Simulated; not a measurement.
# Tl2Rb2F2, r2SCAN: a self-consistent calculation at fixed positions

Program: an electronic-structure code (development build), plane waves with its own PAW datasets. The cell is a known structure type with other elements put in, then strained and with its atoms displaced. It was generated, and needn't be a real material.

## Input

Lengths are in Å, energies in eV and positions fractional. Keys for the starting density, mixing and convergence are left out.

```yaml
crystal:
  lattice:
    - [0.008718, 3.832385, 0.010726]
    - [6.870095, -1.9007, -0.060068]
    - [1.958479, -0.013556, -6.372669]
  atoms:
    - { symbol: Tl, position: [0.337017, 0.714613, 0.859] }
    - { symbol: Tl, position: [0.640547, 0.283819, 0.157289] }
    - { symbol: Rb, position: [0.137618, 0.255324, 0.65865] }
    - { symbol: Rb, position: [0.858127, 0.74044, 0.348137] }
    - { symbol: F, position: [0.754721, 0.493557, 0.763269] }
    - { symbol: F, position: [0.240938, 0.507887, 0.237691] }
kpoints:
  mp_grid: { grid: [5, 3, 3], shift: [0.5, 0.5, 0.0] }
magnetization:
  spin_polarized: false
scf:
  occupations: { method: fermi_dirac }
  lower_state_search: "off"
hamiltonian:
  pseudopotentials: { kind: paw }
  xc: r2scan
total_charge: 1
basis:
  ecutwfc: 500
```

## Result

- Free energy: -31102.6238 eV per cell, -5183.7706 eV per atom (its zero depends on the PAW datasets)
- Energy extrapolated to zero smearing: -31102.5868 eV per cell
- Valence electrons: 57
- k-points at the start of the run: 23
- Spin: not polarised

Electrons near each atom are the smooth valence density's integral over a sphere (radii in Å: Tl 1.40, Rb 1.40, F 0.96). The spheres may overlap, only waves up to 11 Å⁻¹ are summed, and the values aren't ionic charges.

| Atom | Electrons |
|---|---|
| Tl 1 | 11.13 |
| Tl 2 | 11.13 |
| Rb 3 | 7.45 |
| Rb 4 | 7.45 |
| F 5 | 6.68 |
| F 6 | 6.69 |

Long-wave Fourier components of the smooth valence density, as its integral over the cell times exp(-iG·r), in electrons:

| h k l | d, Å | Re | Im |
|---|---|---|---|
| 0 1 0 | 6.555 | -18.9 | 0.03 |
| 0 0 1 | 6.357 | 5.96 | -0.48 |
| 0 1 1 | 5.459 | -7.91 | 0.79 |
| 0 1 -1 | 4.000 | 1.32 | 0.37 |
| 1 0 0 | 3.684 | -2.45 | -0.57 |
| 1 -1 0 | 3.672 | -4.51 | -0.76 |
| 0 2 1 | 3.354 | 1.17 | 0.17 |
| 1 -1 -1 | 3.311 | -7.29 | 0.14 |
| 1 0 1 | 3.303 | -4.19 | -0.05 |
| 0 2 0 | 3.277 | -11.5 | -0.48 |
| 0 1 2 | 3.273 | -9.98 | 1.40 |
| 0 0 2 | 3.178 | -19.1 | 0.68 |
| 1 0 -1 | 3.083 | -11.5 | -1.83 |
| 1 -1 1 | 3.063 | -11.3 | 0.14 |

This state isn't known to be the ground state.
